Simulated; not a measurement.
# B2Rh3Ce, PBE: a self-consistent calculation at fixed positions

Program: an electronic-structure code (development build), plane waves with its own PAW datasets. The cell is strained, with displaced atoms. It was generated, and needn't be a real material.

## Input

Lengths are in Å, energies in eV and positions fractional. Keys for the starting density, mixing and convergence are left out.

```yaml
crystal:
  lattice:
    - [2.700566, 4.754829, 0.049531]
    - [-3.002714, 4.929274, -0.009347]
    - [0.033031, 0.013016, 3.19445]
  atoms:
    - { symbol: B, position: [0.32121, 0.333546, 0.933347] }
    - { symbol: B, position: [0.642817, 0.673711, 0.946547] }
    - { symbol: Rh, position: [0.506116, 0.507698, 0.460319] }
    - { symbol: Rh, position: [0.502541, 0.995879, 0.510285] }
    - { symbol: Rh, position: [0.991949, 0.513407, 0.512874] }
    - { symbol: Ce, position: [0.972867, 0.017341, 0.024524] }
kpoints:
  mp_grid: { grid: [4, 4, 6], shift: [0.5, 0.5, 0.0] }
magnetization:
  spin_polarized: false
scf:
  occupations: { method: fermi_dirac }
  lower_state_search: "off"
hamiltonian:
  pseudopotentials: { kind: paw }
  xc: pbe
basis:
  ecutwfc: 420
```

## Result

- Free energy: -26099.5549 eV per cell, -4349.9258 eV per atom (its zero depends on the PAW datasets)
- Energy extrapolated to zero smearing: -26099.4456 eV per cell
- Valence electrons: 69
- k-points at the start of the run: 48
- Spin: not polarised

Electrons near each atom are the smooth valence density's integral over a sphere (radii in Å: B 1.15, Rh 1.40, Ce 1.40). The spheres may overlap, only waves up to 11 Å⁻¹ are summed, and the values aren't ionic charges.

| Atom | Electrons |
|---|---|
| B 1 | 2.78 |
| B 2 | 2.92 |
| Rh 3 | 16.46 |
| Rh 4 | 16.41 |
| Rh 5 | 16.46 |
| Ce 6 | 9.35 |

Long-wave Fourier components of the smooth valence density, as its integral over the cell times exp(-iG·r), in electrons:

| h k l | d, Å | Re | Im |
|---|---|---|---|
| 0 1 0 | 5.045 | -8.20 | 1.42 |
| 1 1 0 | 4.835 | -8.25 | -0.59 |
| 1 0 0 | 4.779 | -8.49 | 2.57 |
| 0 0 1 | 3.194 | -25.6 | -0.74 |
| 1 2 0 | 2.883 | -3.75 | -0.18 |
| 1 -1 0 | 2.847 | -3.89 | 0.64 |
| 2 1 0 | 2.733 | -3.98 | 2.38 |
| 0 1 -1 | 2.716 | 12.0 | -3.12 |
| 1 0 1 | 2.683 | 12.1 | 1.07 |
| 0 1 1 | 2.682 | 11.9 | -0.59 |
| 1 1 1 | 2.676 | 12.3 | -4.13 |
| 1 1 -1 | 2.654 | 12.6 | 5.43 |
| 1 0 -1 | 2.629 | 11.3 | -2.01 |
| 0 2 0 | 2.522 | 29.0 | -2.58 |

This state isn't known to be the ground state.
